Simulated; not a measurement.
# RbPd2Se2, r2SCAN: a self-consistent calculation at fixed positions

Program: an electronic-structure code (development build), plane waves with its own PAW datasets. The cell is a known structure type with other elements put in, at an estimated volume. It was generated, and needn't be a real material.

## Input

Lengths are in Å, energies in eV and positions fractional. Keys for the starting density, mixing and convergence are left out.

```yaml
crystal:
  lattice:
    - [-2.91299642, 2.9274223, 0.0]
    - [2.91299642, 0.0, 7.02900746]
    - [2.91299642, 2.9274223, 0.0]
  atoms:
    - { symbol: Rb, position: [0.5, 0.0, 0.5] }
    - { symbol: Pd, position: [0.25, 0.5, 0.25] }
    - { symbol: Pd, position: [0.75, 0.5, 0.75] }
    - { symbol: Se, position: [0.1428, 0.2856, 0.8572] }
    - { symbol: Se, position: [0.8572, 0.7144, 0.1428] }
kpoints:
  mp_grid: { grid: [5, 3, 5], shift: [0.0, 0.5, 0.0] }
magnetization:
  spin_polarized: false
scf:
  occupations: { method: gaussian, width: 0.0503 }
  lower_state_search: "off"
hamiltonian:
  pseudopotentials: { kind: paw }
  xc: r2scan
basis:
  ecutwfc: 500
```

## Result

- Free energy: -28208.3916 eV per cell, -5641.6783 eV per atom (its zero depends on the PAW datasets)
- Energy extrapolated to zero smearing: -28208.3849 eV per cell
- Valence electrons: 77
- k-points at the start of the run: 24
- Spin: not polarised

Electrons near each atom are the smooth valence density's integral over a sphere (radii in Å: Rb 1.40, Pd 1.40, Se 1.40). The spheres may overlap, only waves up to 11 Å⁻¹ are summed, and the values aren't ionic charges.

| Atom | Electrons |
|---|---|
| Rb 1 | 7.47 |
| Pd 2 | 17.38 |
| Pd 3 | 17.38 |
| Se 4 | 15.10 |
| Se 5 | 15.10 |

Long-wave Fourier components of the smooth valence density, as its integral over the cell times exp(-iG·r), in electrons:

| h k l | d, Å | Re | Im |
|---|---|---|---|
| 0 1 0 | 7.029 | -32.0 | 0.00 |
| 0 0 1 | 3.962 | 10.2 | 0.00 |
| 0 1 1 | 3.962 | 10.2 | 0.00 |
| 1 0 0 | 3.962 | 10.2 | 0.00 |
| 1 -1 0 | 3.962 | 10.2 | 0.00 |
| 0 2 0 | 3.514 | 9.37 | 0.00 |
| 0 1 -1 | 3.098 | -24.2 | 0.00 |
| 1 1 0 | 3.098 | -24.2 | 0.00 |
| 1 -2 0 | 3.098 | -24.2 | 0.00 |
| 0 2 1 | 3.098 | -24.2 | 0.00 |
| 1 0 1 | 2.927 | 2.58 | 0.00 |
| 1 -1 -1 | 2.913 | 2.58 | 0.00 |
| 1 1 1 | 2.702 | 20.5 | 0.00 |
| 1 -1 1 | 2.702 | 20.5 | 0.00 |

This state isn't known to be the ground state.
